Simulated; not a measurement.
# Hg4Mn4, a composed functional: a self-consistent calculation at fixed positions

Program: an electronic-structure code (development build), plane waves with its own PAW datasets. The cell is strained, with displaced atoms. It was generated, and needn't be a real material.

## Input

Lengths are in Å, energies in eV and positions fractional. Keys for the starting density, mixing and convergence are left out.

```yaml
crystal:
  lattice:
    - [6.598952, 3.266302, 0.009957]
    - [-0.027825, 6.588253, 0.002964]
    - [0.004238, 0.001482, 3.347339]
  atoms:
    - { symbol: Hg, position: [0.007852, 0.953763, 0.983026], spin: 0.0 }
    - { symbol: Hg, position: [0.006749, 0.465375, 0.022391], spin: 0.0 }
    - { symbol: Hg, position: [0.476186, 0.276365, 0.994272], spin: 0.0 }
    - { symbol: Hg, position: [0.495537, 0.772658, 0.957603], spin: 0.0 }
    - { symbol: Mn, position: [0.248242, 0.123104, 0.543491], spin: 4.5 }
    - { symbol: Mn, position: [0.258042, 0.615655, 0.478074], spin: 4.5 }
    - { symbol: Mn, position: [0.771421, 0.370493, 0.478561], spin: 4.5 }
    - { symbol: Mn, position: [0.755707, 0.855136, 0.528098], spin: 4.5 }
kpoints:
  mp_grid: { grid: [3, 3, 5], shift: [0.5, 0.0, 0.5] }
magnetization:
  spin_polarized: true
scf:
  occupations: { method: fermi_dirac }
hamiltonian:
  pseudopotentials: { kind: paw }
  xc: { exchange: rpbe, correlation: pbe }
basis:
  ecutwfc: 420
```

## Result

- Free energy: -70923.2043 eV per cell, -8865.4005 eV per atom (its zero depends on the PAW datasets)
- Energy extrapolated to zero smearing: -70923.1171 eV per cell
- Valence electrons: 140
- k-points at the start of the run: 23
- Spin: collinear
- Total spin moment of the cell: about 15.4 μB

Electrons near each atom are the smooth valence density's integral over a sphere (radii in Å: Hg 1.40, Mn 1.40). The spheres may overlap, only waves up to 11 Å⁻¹ are summed, and the values aren't ionic charges. The spin moments are the program's own, from other spheres that don't overlap.

| Atom | Electrons | Spin moment, μB |
|---|---|---|
| Hg 1 | 18.72 | -0.01 |
| Hg 2 | 18.78 | 0.00 |
| Hg 3 | 18.70 | -0.01 |
| Hg 4 | 18.73 | 0.00 |
| Mn 5 | 14.14 | 3.73 |
| Mn 6 | 14.14 | 3.73 |
| Mn 7 | 14.02 | 3.80 |
| Mn 8 | 14.05 | 3.79 |

Long-wave Fourier components of the smooth valence density, as its integral over the cell times exp(-iG·r), in electrons:

| h k l | d, Å | Re | Im |
|---|---|---|---|
| 1 0 0 | 6.613 | 1.95 | -4.95 |
| 0 1 0 | 5.917 | -2.13 | 1.68 |
| 1 1 0 | 5.877 | -3.67 | -0.73 |
| 1 -1 0 | 3.678 | 2.63 | 0.26 |
| 2 1 0 | 3.650 | 4.56 | -2.33 |
| 0 0 1 | 3.347 | 10.4 | 5.56 |
| 2 0 0 | 3.306 | 9.89 | 6.86 |
| 1 2 0 | 3.294 | 6.86 | 3.56 |
| 1 0 1 | 2.990 | 0.12 | -7.62 |
| 1 0 -1 | 2.983 | -2.06 | 0.74 |
| 0 2 0 | 2.958 | -3.69 | 19.2 |
| 2 2 0 | 2.939 | -2.83 | 13.6 |
| 0 1 -1 | 2.914 | 3.85 | -8.32 |
| 0 1 1 | 2.913 | -2.25 | 8.42 |

A later search on this cell and these settings reached a state 11 meV per atom lower, so the state above isn't the ground state.
